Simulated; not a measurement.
# K2Se4Nb2, PBE: a self-consistent calculation at fixed positions

Program: an electronic-structure code (development build), plane waves with its own PAW datasets. The cell matches entry 1538427 of the Crystallography Open Database, at 1.021 times its volume per atom.

## Input

Lengths are in Å, energies in eV and positions fractional. Keys for the starting density, mixing and convergence are left out.

```yaml
crystal:
  lattice:
    - [3.50389135, 0.0, 0.0]
    - [-1.75194567, 3.03446052, 0.0]
    - [0.0, 0.0, 17.15698521]
  atoms:
    - { symbol: K, position: [0.0, 0.0, 0.0] }
    - { symbol: K, position: [0.0, 0.0, 0.5] }
    - { symbol: Se, position: [0.3333, 0.6667, 0.152] }
    - { symbol: Se, position: [0.6666, 0.3333, 0.652] }
    - { symbol: Se, position: [0.3333, 0.6667, 0.348] }
    - { symbol: Se, position: [0.6667, 0.3334, 0.848] }
    - { symbol: Nb, position: [0.0, 0.0, 0.25], spin: 1, spin_axis: [-0.07575, -0.31944, 0.94457] }
    - { symbol: Nb, position: [0.0, 0.0, 0.75], spin: 1, spin_axis: [0.97496, 0.10165, -0.19777] }
kpoints:
  mp_grid: { grid: [6, 6, 1], shift: [0.0, 0.0, 0.5] }
magnetization:
  noncollinear: true
  spin_orbit: false
scf:
  occupations: { method: gaussian, width: 0.045 }
hamiltonian:
  pseudopotentials: { kind: paw }
  xc: pbe
basis:
  ecutwfc: 420
```

## Result

- Free energy: -34064.2173 eV per cell, -4258.0272 eV per atom (its zero depends on the PAW datasets)
- Energy extrapolated to zero smearing: -34064.2173 eV per cell
- Valence electrons: 108
- k-points at the start of the run: 13
- Spin: spinor wavefunctions, with every site's spin moment under 0.01 μB

Electrons near each atom are the smooth valence density's integral over a sphere (radii in Å: K 1.40, Se 1.40, Nb 1.40). The spheres may overlap, only waves up to 11 Å⁻¹ are summed, and the values aren't ionic charges.

| Atom | Electrons |
|---|---|
| K 1 | 7.90 |
| K 2 | 7.90 |
| Se 3 | 15.21 |
| Se 4 | 15.21 |
| Se 5 | 15.21 |
| Se 6 | 15.21 |
| Nb 7 | 11.35 |
| Nb 8 | 11.35 |

Long-wave Fourier components of the smooth valence density, as its integral over the cell times exp(-iG·r), in electrons:

| h k l | d, Å | Re | Im |
|---|---|---|---|
| 0 0 2 | 8.579 | -27.8 | 0.00 |
| 0 0 4 | 4.289 | -9.82 | 0.00 |
| 0 1 0 | 3.034 | 1.93 | 0.00 |
| 1 0 0 | 3.034 | 1.93 | 0.00 |
| 1 -1 0 | 3.034 | 1.93 | -0.01 |
| 0 1 1 | 2.988 | 30.7 | 0.00 |
| 0 1 -1 | 2.988 | -30.7 | 0.01 |
| 1 0 1 | 2.988 | -30.7 | 0.00 |
| 1 0 -1 | 2.988 | 30.7 | 0.01 |
| 1 -1 1 | 2.988 | 30.7 | 0.01 |
| 1 -1 -1 | 2.988 | -30.7 | -0.01 |
| 0 1 2 | 2.861 | 3.92 | -0.01 |
| 0 1 -2 | 2.861 | 3.93 | 0.00 |
| 1 0 2 | 2.861 | 3.92 | 0.01 |

This state isn't known to be the ground state.
